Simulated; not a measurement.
# CrFe, PBE: a self-consistent calculation at fixed positions

Program: an electronic-structure code (development build), plane waves with its own PAW datasets. The cell is a known structure type with other elements put in, at an estimated volume, with no exact symmetry. It was generated, and needn't be a real material.

## Input

Lengths are in Å, energies in eV and positions fractional. Keys for the starting density, mixing and convergence are left out.

```yaml
crystal:
  lattice:
    - [2.54312245, -0.06812733, -0.02692898]
    - [-1.25550309, 2.17847948, -0.0126802]
    - [-0.14515283, 0.21295626, 4.1000672]
  atoms:
    - { symbol: Cr, position: [0.347094886, 0.65464757, 0.261135516], spin: 2.26, spin_axis: [0.0, 0.0, 1.0] }
    - { symbol: Fe, position: [0.706838324, 0.359307215, 0.737653798], spin: 3.01, spin_axis: [0.86603, 0.0, -0.5] }
kpoints:
  mp_grid: { grid: [8, 8, 5], shift: [0.5, 0.5, 0.0] }
magnetization:
  noncollinear: true
  spin_orbit: false
scf:
  occupations: { method: cold, width: 0.0281 }
hamiltonian:
  pseudopotentials: { kind: paw }
  xc: pbe
basis:
  ecutwfc: 420
```

## Result

The moments were held by a constraint that the input above leaves out: spin_locking {"lock_directions": true}.

- Free energy: -7857.8138 eV per cell, -3928.9069 eV per atom (its zero depends on the PAW datasets)
- Energy extrapolated to zero smearing: -7857.8138 eV per cell
- Valence electrons: 30
- k-points at the start of the run: 160
- Spin: spinor wavefunctions, with every site's spin moment under 0.01 μB

Electrons near each atom are the smooth valence density's integral over a sphere (radii in Å: Cr 1.40, Fe 1.40). The spheres may overlap, only waves up to 11 Å⁻¹ are summed, and the values aren't ionic charges.

| Atom | Electrons |
|---|---|
| Cr 1 | 14.02 |
| Fe 2 | 16.26 |

Long-wave Fourier components of the smooth valence density, as its integral over the cell times exp(-iG·r), in electrons:

| h k l | d, Å | Re | Im |
|---|---|---|---|
| 0 0 1 | 4.101 | -1.82 | 2.07 |
| 1 -1 0 | 2.202 | -7.82 | -0.72 |
| 1 0 0 | 2.169 | -6.49 | 2.86 |
| 0 1 0 | 2.143 | -9.62 | -1.09 |
| 0 0 2 | 2.050 | -15.1 | -0.38 |
| 1 -1 -1 | 1.991 | -12.3 | 2.57 |
| 1 0 -1 | 1.934 | 13.3 | -1.68 |
| 0 1 1 | 1.930 | 12.0 | -1.43 |
| 1 0 1 | 1.902 | -12.2 | 1.17 |
| 1 -1 1 | 1.893 | 12.7 | -2.25 |
| 0 1 -1 | 1.870 | -10.3 | 1.63 |
| 1 -1 -2 | 1.548 | 6.54 | 0.30 |
| 0 1 2 | 1.511 | 5.02 | 1.08 |
| 1 0 -2 | 1.505 | 2.73 | -1.88 |
